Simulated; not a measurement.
# MoNLi, HSE06: a self-consistent calculation at fixed positions

Program: an electronic-structure code (development build), plane waves with its own PAW datasets. The cell is a known structure type with other elements put in, at an estimated volume. It was generated, and needn't be a real material.

## Input

Lengths are in Å, energies in eV and positions fractional. Keys for the starting density, mixing and convergence are left out.

```yaml
crystal:
  lattice:
    - [1.973366, 3.417966, 0.0]
    - [-1.973366, 3.417966, 0.0]
    - [0.0, 0.0, 3.717783]
  atoms:
    - { symbol: Mo, position: [0.6667, 0.6666, 0.0], spin: 2.0 }
    - { symbol: "N", position: [0.6667, 0.6666, 0.5] }
    - { symbol: Li, position: [0.0, 0.0, 0.5] }
kpoints:
  mp_grid: { grid: [5, 5, 5], shift: [0, 0, 0] }
magnetization:
  spin_polarized: true
scf:
  occupations: { method: fermi_dirac }
hamiltonian:
  pseudopotentials: { kind: paw }
  xc: hse06
basis:
  ecutwfc: 420
```

## Result

- Free energy: -5545.2804 eV per cell, -1848.4268 eV per atom (its zero depends on the PAW datasets)
- Energy extrapolated to zero smearing: -5545.2694 eV per cell
- Valence electrons: 22
- k-points at the start of the run: 27
- Spin: collinear
- Total spin moment of the cell: about 2.3 μB

Electrons near each atom are the smooth valence density's integral over a sphere (radii in Å: Mo 1.40, N 1.02, Li 1.40). The spheres may overlap, only waves up to 11 Å⁻¹ are summed, and the values aren't ionic charges. The spin moments are the program's own, from other spheres that don't overlap.

| Atom | Electrons | Spin moment, μB |
|---|---|---|
| Mo 1 | 12.98 | 1.08 |
| N 2 | 5.12 | -0.18 |
| Li 3 | 2.86 | 0.00 |

Long-wave Fourier components of the smooth valence density, as its integral over the cell times exp(-iG·r), in electrons:

| h k l | d, Å | Re | Im |
|---|---|---|---|
| 0 0 1 | 3.718 | 3.18 | 0.00 |
| 0 1 0 | 3.418 | -4.17 | 10.7 |
| 1 1 0 | 3.418 | -4.16 | -10.7 |
| 1 0 0 | 3.418 | -4.16 | 10.7 |
| 0 1 1 | 2.516 | -3.31 | 2.89 |
| 0 1 -1 | 2.516 | -3.31 | 2.89 |
| 1 0 1 | 2.516 | -3.31 | 2.89 |
| 1 0 -1 | 2.516 | -3.31 | 2.89 |
| 1 1 1 | 2.516 | -3.31 | -2.89 |
| 1 1 -1 | 2.516 | -3.31 | -2.89 |
| 1 2 0 | 1.973 | 7.89 | 0.00 |
| 1 -1 0 | 1.973 | 7.89 | 0.00 |
| 2 1 0 | 1.973 | 7.89 | 0.00 |
| 0 0 2 | 1.859 | 7.04 | 0.00 |

This state isn't known to be the ground state.
